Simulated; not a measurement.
# ReO6YSr2, r2SCAN: a self-consistent calculation at fixed positions

Program: an electronic-structure code (development build), plane waves with its own PAW datasets. The cell is a slab in vacuum. It was generated, and needn't be a real material.

## Input

Lengths are in Å, energies in eV and positions fractional. Keys for the starting density, mixing and convergence are left out.

```yaml
crystal:
  lattice:
    - [5.707969, 0.0, 0.0]
    - [0.290473, 5.841828, 0.0]
    - [0.0, 0.0, 11.475074]
  atoms:
    - { symbol: Re, position: [0.376427, 0.611066, 0.273851] }
    - { symbol: O, position: [0.641942, 0.364089, 0.267675] }
    - { symbol: O, position: [0.631782, 0.862554, 0.268811] }
    - { symbol: O, position: [0.131905, 0.872115, 0.262623] }
    - { symbol: O, position: [0.132622, 0.36738, 0.270851] }
    - { symbol: O, position: [0.882304, 0.117915, 0.089336] }
    - { symbol: O, position: [0.378559, 0.617651, 0.093856] }
    - { symbol: "Y", position: [0.883364, 0.108996, 0.273767] }
    - { symbol: Sr, position: [0.376935, 0.121569, 0.090801] }
    - { symbol: Sr, position: [0.882963, 0.61283, 0.086019] }
kpoints:
  mp_grid: { grid: [3, 3, 1], shift: [0.0, 0.0, 0.0] }
magnetization:
  spin_polarized: false
scf:
  occupations: { method: gaussian, width: 0.0159 }
  lower_state_search: "off"
hamiltonian:
  pseudopotentials: { kind: paw }
  xc: r2scan
basis:
  ecutwfc: 500
```

## Result

- Free energy: -25266.7244 eV per cell, -2526.6724 eV per atom (its zero depends on the PAW datasets)
- Energy extrapolated to zero smearing: -25266.7224 eV per cell
- Valence electrons: 82
- k-points at the start of the run: 5
- Spin: not polarised

Electrons near each atom are the smooth valence density's integral over a sphere (radii in Å: Re 1.40, O 0.95, Y 1.40, Sr 1.40). The spheres may overlap, only waves up to 11 Å⁻¹ are summed, and the values aren't ionic charges.

| Atom | Electrons |
|---|---|
| Re 1 | 13.53 |
| O 2 | 5.73 |
| O 3 | 5.67 |
| O 4 | 5.77 |
| O 5 | 5.68 |
| O 6 | 5.61 |
| O 7 | 5.57 |
| Y 8 | 9.75 |
| Sr 9 | 7.93 |
| Sr 10 | 7.92 |

Long-wave Fourier components of the smooth valence density, as its integral over the cell times exp(-iG·r), in electrons:

| h k l | d, Å | Re | Im |
|---|---|---|---|
| 0 0 1 | 11.475 | 19.4 | -64.5 |
| 0 1 0 | 5.842 | -2.82 | 1.96 |
| 0 0 2 | 5.737 | -30.9 | -13.3 |
| 1 0 0 | 5.701 | -1.73 | -2.77 |
| 0 1 1 | 5.206 | 2.53 | 2.09 |
| 0 1 -1 | 5.206 | -1.65 | -3.14 |
| 1 0 1 | 5.106 | -1.92 | 2.37 |
| 1 0 -1 | 5.106 | 3.71 | -1.81 |
| 1 1 0 | 4.185 | 15.7 | 0.52 |
| 0 1 2 | 4.093 | 1.48 | -3.08 |
| 0 1 -2 | 4.093 | 2.68 | -1.33 |
| 1 0 2 | 4.044 | 2.50 | 1.77 |
| 1 0 -2 | 4.044 | 2.25 | 3.31 |
| 1 -1 0 | 3.982 | 1.80 | 15.5 |

This state isn't known to be the ground state.
